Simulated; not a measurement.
# Nb6C5, a composed functional: a self-consistent calculation at fixed positions

Program: an electronic-structure code (development build), plane waves with its own PAW datasets. The cell is a slab in vacuum. It was generated, and needn't be a real material.

## Input

Lengths are in Å, energies in eV and positions fractional. Keys for the starting density, mixing and convergence are left out.

```yaml
crystal:
  lattice:
    - [5.325694, 0.0, 0.0]
    - [1.060032, -5.324106, 0.0]
    - [0.0, 0.0, 21.0096154]
  atoms:
    - { symbol: Nb, position: [0.419172, 0.904201, 0.52794245] }
    - { symbol: Nb, position: [0.776321, 0.737336, 0.41217594] }
    - { symbol: Nb, position: [0.9651, 0.740735, 0.56625168] }
    - { symbol: Nb, position: [0.313816, 0.482486, 0.44459428] }
    - { symbol: C, position: [0.734115, 0.065509, 0.56929208] }
    - { symbol: C, position: [0.677104, 0.598627, 0.50712624] }
    - { symbol: C, position: [0.045079, 0.276048, 0.40457666] }
    - { symbol: C, position: [0.077762, 0.861104, 0.47189702] }
    - { symbol: Nb, position: [0.53658, 0.419063, 0.59542334] }
    - { symbol: Nb, position: [0.888974, 0.222943, 0.48200799] }
    - { symbol: C, position: [0.609672, 0.107252, 0.4279756] }
kpoints:
  mp_grid: { grid: [4, 4, 1], shift: [0.5, 0.5, 0.0] }
magnetization:
  spin_polarized: false
scf:
  occupations: { method: fermi_dirac }
  lower_state_search: "off"
hamiltonian:
  pseudopotentials: { kind: paw }
  xc: { exchange: r2scan, correlation: pbesol }
efield:
  axis: 3
  dipole_correction: true
  amplitude: -0.07
basis:
  ecutwfc: 500
```

## Result

- Free energy: -28677.1596 eV per cell, -2607.0145 eV per atom (its zero depends on the PAW datasets)
- Energy extrapolated to zero smearing: -28677.0420 eV per cell
- Valence electrons: 98
- k-points at the start of the run: 8
- Spin: not polarised

Electrons near each atom are the smooth valence density's integral over a sphere (radii in Å: Nb 1.40, C 1.06). The spheres may overlap, only waves up to 11 Å⁻¹ are summed, and the values aren't ionic charges.

| Atom | Electrons |
|---|---|
| Nb 1 | 11.60 |
| Nb 2 | 11.38 |
| Nb 3 | 11.59 |
| Nb 4 | 11.31 |
| C 5 | 4.06 |
| C 6 | 4.09 |
| C 7 | 3.78 |
| C 8 | 4.00 |
| Nb 9 | 11.26 |
| Nb 10 | 12.14 |
| C 11 | 3.77 |

Long-wave Fourier components of the smooth valence density, as its integral over the cell times exp(-iG·r), in electrons:

| h k l | d, Å | Re | Im |
|---|---|---|---|
| 0 0 1 | 21.010 | -88.8 | -0.70 |
| 0 0 2 | 10.505 | 64.7 | 1.52 |
| 0 0 3 | 7.003 | -34.1 | -2.34 |
| 0 1 0 | 5.324 | -5.50 | 7.52 |
| 0 0 4 | 5.252 | 6.46 | 2.88 |
| 1 0 0 | 5.223 | -1.44 | 12.6 |
| 0 1 1 | 5.161 | 3.03 | -7.05 |
| 0 1 -1 | 5.161 | 4.59 | -6.84 |
| 1 0 1 | 5.069 | 0.74 | -15.6 |
| 1 0 -1 | 5.069 | 1.02 | -5.97 |
| 0 1 2 | 4.749 | 2.65 | 4.53 |
| 0 1 -2 | 4.749 | -1.72 | 6.04 |
| 1 0 2 | 4.677 | 1.03 | 13.6 |
| 1 0 -2 | 4.677 | 0.07 | -1.62 |

This state isn't known to be the ground state.
